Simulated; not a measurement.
# Al, a composed functional: a self-consistent calculation at fixed positions

Program: an electronic-structure code (development build), plane waves with its own PAW datasets. The system is an isolated atom, molecule or cluster in a periodic box.

## Input

Lengths are in Å, energies in eV and positions fractional. Keys for the starting density, mixing and convergence are left out.

```yaml
crystal:
  lattice:
    - [8.91449, 0.0, 0.0]
    - [0.0, 10.1393, 0.0]
    - [0.0, 0.0, 8.334251]
  atoms:
    - { symbol: Al, position: [0.672001, 0.355968, 0.085276] }
kpoints:
  mp_grid: { grid: [1, 1, 1], shift: [0.0, 0.0, 0.0] }
magnetization:
  spin_polarized: false
scf:
  occupations: { method: fermi_dirac }
  lower_state_search: "off"
hamiltonian:
  pseudopotentials: { kind: paw }
  xc:
    exchange: { pbe: { weight: 1.0, kappa: 1.169, mu: 0.2084 } }
    correlation: lyp
basis:
  ecutwfc: 420
```

## Result

- Free energy: -535.6891 eV per cell, -535.6891 eV per atom (its zero depends on the PAW datasets)
- Energy extrapolated to zero smearing: -535.5547 eV per cell
- Valence electrons: 3
- k-points at the start of the run: 1
- Spin: not polarised

Electrons near each atom are the smooth valence density's integral over a sphere (radii in Å: Al 1.40). The spheres may overlap, only waves up to 11 Å⁻¹ are summed, and the values aren't ionic charges.

| Atom | Electrons |
|---|---|
| Al 1 | 1.54 |

Long-wave Fourier components of the smooth valence density, as its integral over the cell times exp(-iG·r), in electrons:

| h k l | d, Å | Re | Im |
|---|---|---|---|
| 0 1 0 | 10.139 | -1.55 | -1.97 |
| 1 0 0 | 8.915 | -1.13 | 2.12 |
| 0 0 1 | 8.334 | 2.02 | -1.20 |
| 1 1 0 | 6.695 | 1.99 | -0.35 |
| 1 -1 0 | 6.695 | -0.81 | -1.85 |
| 0 1 1 | 6.438 | -1.84 | -0.71 |
| 0 1 -1 | 6.438 | -0.26 | -1.96 |
| 1 0 1 | 6.088 | 0.09 | 1.89 |
| 1 0 -1 | 6.088 | -1.62 | 0.98 |
| 1 1 1 | 5.219 | 1.22 | -1.05 |
| 1 1 -1 | 5.219 | 1.50 | 0.57 |
| 1 -1 1 | 5.219 | -1.31 | -0.93 |
| 1 -1 -1 | 5.219 | 0.19 | -1.60 |
| 0 2 0 | 5.070 | -0.36 | 1.46 |

This state isn't known to be the ground state.
